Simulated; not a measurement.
# AlRb, r2SCAN: a self-consistent calculation at fixed positions

Program: an electronic-structure code (development build), plane waves with its own PAW datasets. The cell is a crystal's, with a point defect. It was generated, and needn't be a real material.

## Input

Lengths are in Å, energies in eV and positions fractional. Keys for the starting density, mixing and convergence are left out.

```yaml
crystal:
  lattice:
    - [-0.00323, 3.30845, 3.381681]
    - [3.291689, 0.015195, 3.363256]
    - [3.246053, 3.244389, 0.060831]
  atoms:
    - { symbol: Al, position: [0.080581, 0.915794, 0.975759] }
    - { symbol: Rb, position: [0.266101, 0.232709, 0.237854] }
kpoints:
  mp_grid: { grid: [5, 5, 5], shift: [0.0, 0.0, 0.5] }
magnetization:
  spin_polarized: false
scf:
  occupations: { method: fermi_dirac }
  lower_state_search: "off"
hamiltonian:
  pseudopotentials: { kind: paw }
  xc: r2scan
basis:
  ecutwfc: 500
```

## Result

- Free energy: -3814.4659 eV per cell, -1907.2330 eV per atom (its zero depends on the PAW datasets)
- Energy extrapolated to zero smearing: -3814.4493 eV per cell
- Valence electrons: 12
- k-points at the start of the run: 63
- Spin: not polarised

Electrons near each atom are the smooth valence density's integral over a sphere (radii in Å: Al 1.40, Rb 1.40). The spheres may overlap, only waves up to 11 Å⁻¹ are summed, and the values aren't ionic charges.

| Atom | Electrons |
|---|---|
| Al 1 | 1.86 |
| Rb 2 | 7.62 |

Long-wave Fourier components of the smooth valence density, as its integral over the cell times exp(-iG·r), in electrons:

| h k l | d, Å | Re | Im |
|---|---|---|---|
| 1 0 0 | 3.836 | 0.38 | -5.71 |
| 1 1 1 | 3.829 | 0.58 | 5.40 |
| 0 1 0 | 3.807 | 1.48 | -4.64 |
| 0 0 1 | 3.737 | 1.36 | -4.96 |
| 1 1 0 | 3.341 | -4.02 | -0.02 |
| 0 1 1 | 3.270 | -4.07 | -0.48 |
| 1 0 1 | 3.268 | -4.02 | -0.09 |
| 2 1 1 | 2.365 | 2.90 | -0.06 |
| 1 2 1 | 2.352 | 2.83 | 0.56 |
| 1 -1 0 | 2.329 | 2.74 | -0.58 |
| 1 0 -1 | 2.322 | 2.73 | -0.49 |
| 0 1 -1 | 2.308 | 2.77 | 0.08 |
| 1 1 2 | 2.294 | 2.65 | 0.43 |
| 2 2 1 | 2.025 | 0.09 | -1.94 |

This state isn't known to be the ground state.
